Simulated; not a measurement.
# Au4Si4Ce2, PBE: a self-consistent calculation at fixed positions

Program: an electronic-structure code (development build), plane waves with its own PAW datasets. The cell matches entry 1510380 of the Crystallography Open Database, at 0.981 times its volume per atom.

## Input

Lengths are in Å, energies in eV and positions fractional. Keys for the starting density, mixing and convergence are left out.

```yaml
crystal:
  lattice:
    - [0.0, 4.27350631, 0.0]
    - [2.13675316, -2.13675316, 5.07375155]
    - [-4.27350631, 0.0, 10.1475031]
  atoms:
    - { symbol: Au, position: [0.125, 0.25, 0.625] }
    - { symbol: Au, position: [0.625, 0.25, 0.125] }
    - { symbol: Au, position: [0.375, 0.75, 0.875] }
    - { symbol: Au, position: [0.875, 0.75, 0.375] }
    - { symbol: Si, position: [0.19385, 0.3877, 0.19385] }
    - { symbol: Si, position: [0.69385, 0.3877, 0.69385] }
    - { symbol: Si, position: [0.30615, 0.6123, 0.30615] }
    - { symbol: Si, position: [0.80615, 0.6123, 0.80615] }
    - { symbol: Ce, position: [0.0, 0.0, 0.0] }
    - { symbol: Ce, position: [0.5, 0.0, 0.5] }
kpoints:
  mp_grid: { grid: [5, 5, 3], shift: [0.0, 0.0, 0.5] }
magnetization:
  spin_polarized: true
scf:
  occupations: { method: fermi_dirac }
hamiltonian:
  pseudopotentials: { kind: paw }
  xc: pbe
basis:
  ecutwfc: 420
```

## Result

- Free energy: -68297.7618 eV per cell, -6829.7762 eV per atom (its zero depends on the PAW datasets)
- Energy extrapolated to zero smearing: -68297.5616 eV per cell
- Valence electrons: 116
- k-points at the start of the run: 24
- Spin: collinear
- Total spin moment of the cell: about 1.3 μB

Electrons near each atom are the smooth valence density's integral over a sphere (radii in Å: Au 1.40, Si 1.40, Ce 1.40). The spheres may overlap, only waves up to 11 Å⁻¹ are summed, and the values aren't ionic charges. The spin moments are the program's own, from other spheres that don't overlap.

| Atom | Electrons | Spin moment, μB |
|---|---|---|
| Au 1 | 18.07 | 0.00 |
| Au 2 | 18.07 | 0.00 |
| Au 3 | 18.07 | 0.00 |
| Au 4 | 18.07 | 0.00 |
| Si 5 | 3.66 | 0.00 |
| Si 6 | 3.66 | 0.00 |
| Si 7 | 3.66 | 0.00 |
| Si 8 | 3.66 | 0.00 |
| Ce 9 | 9.32 | 0.62 |
| Ce 10 | 9.32 | 0.62 |

Long-wave Fourier components of the smooth valence density, as its integral over the cell times exp(-iG·r), in electrons:

| h k l | d, Å | Re | Im |
|---|---|---|---|
| 0 1 2 | 5.074 | -45.0 | 0.00 |
| 0 1 0 | 3.938 | 7.37 | 0.00 |
| 0 0 2 | 3.938 | 7.37 | 0.00 |
| 1 0 1 | 3.938 | 7.38 | 0.00 |
| 1 -1 -1 | 3.938 | 7.38 | 0.00 |
| 1 -1 1 | 3.022 | -33.7 | 0.00 |
| 1 0 -1 | 3.022 | -33.7 | 0.00 |
| 0 2 2 | 2.652 | 8.49 | 0.00 |
| 0 1 4 | 2.652 | 8.48 | 0.00 |
| 1 1 3 | 2.652 | 8.49 | 0.00 |
| 1 -2 -3 | 2.652 | 8.49 | 0.00 |
| 1 1 1 | 2.596 | 47.7 | 0.00 |
| 1 -2 -1 | 2.596 | 47.7 | 0.00 |
| 1 0 3 | 2.596 | 47.7 | 0.00 |

This state isn't known to be the ground state. An open f shell has many self-consistent states, and a run often ends in a higher one.
